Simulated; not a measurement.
# K2NiO2, PBE +U: a self-consistent calculation at fixed positions

Program: an electronic-structure code (development build), plane waves with its own PAW datasets. The cell is strained, with displaced atoms. It was generated, and needn't be a real material.

## Input

Lengths are in Å, energies in eV and positions fractional. Keys for the starting density, mixing and convergence are left out.

```yaml
crystal:
  lattice:
    - [-0.034211, 3.965382, -0.018969]
    - [4.00291, -0.034211, 0.014019]
    - [1.961583, 1.996389, -6.511594]
  atoms:
    - { symbol: K, position: [0.666528, 0.662423, 0.687166] }
    - { symbol: K, position: [0.347577, 0.344654, 0.318166] }
    - { symbol: Ni, position: [0.982842, 0.007248, 0.008113] }
    - { symbol: O, position: [0.861149, 0.862958, 0.260279] }
    - { symbol: O, position: [0.130148, 0.121451, 0.738571] }
kpoints:
  mp_grid: { grid: [5, 5, 3], shift: [0.0, 0.0, 0.0] }
magnetization:
  spin_polarized: true
scf:
  occupations: { method: tetrahedron }
hamiltonian:
  pseudopotentials: { kind: paw }
  xc: pbe
  hubbard:
    projectors: all-electron-ortho-atomic
    sites: [{ species: Ni, l: d, u_eff: 4.02 }]
basis:
  ecutwfc: 420
```

## Result

- Free energy: -10049.4035 eV per cell, -2009.8807 eV per atom (its zero depends on the PAW datasets)
- Valence electrons: 48
- k-points at the start of the run: 38
- Spin: collinear
- Total spin moment of the cell: about 2.0 μB

Electrons near each atom are the smooth valence density's integral over a sphere (radii in Å: K 1.40, Ni 1.38, O 0.95). The spheres may overlap, only waves up to 11 Å⁻¹ are summed, and the values aren't ionic charges. The spin moments are the program's own, from other spheres that don't overlap.

| Atom | Electrons | Spin moment, μB |
|---|---|---|
| K 1 | 7.86 | 0.00 |
| K 2 | 7.86 | 0.00 |
| Ni 3 | 18.58 | 1.28 |
| O 4 | 5.69 | 0.25 |
| O 5 | 5.60 | 0.24 |

Eigenvalues of the Hubbard occupation matrices (spin up; spin down):

- Ni 3 3d: 0.88 1.00 1.00 1.00 1.00; 0.34 0.34 0.84 0.99 0.99

Long-wave Fourier components of the smooth valence density, as its integral over the cell times exp(-iG·r), in electrons:

| h k l | d, Å | Re | Im |
|---|---|---|---|
| 0 0 1 | 6.509 | 9.79 | -0.72 |
| 0 1 0 | 3.833 | 15.3 | -0.19 |
| 0 1 1 | 3.818 | 15.0 | -0.79 |
| 1 0 1 | 3.803 | 15.3 | 1.48 |
| 1 0 0 | 3.783 | 15.0 | 2.06 |
| 0 0 2 | 3.254 | -3.01 | -1.27 |
| 0 1 -1 | 2.952 | 16.3 | -0.29 |
| 1 0 2 | 2.941 | 16.3 | -0.92 |
| 0 1 2 | 2.932 | 16.0 | -2.90 |
| 1 0 -1 | 2.913 | 15.8 | 1.67 |
| 1 -1 0 | 2.841 | 31.2 | 1.59 |
| 1 1 1 | 2.793 | 30.9 | 0.05 |
| 1 -1 1 | 2.615 | 8.56 | 1.41 |
| 1 -1 -1 | 2.593 | 7.75 | 2.58 |

This state isn't known to be the ground state.
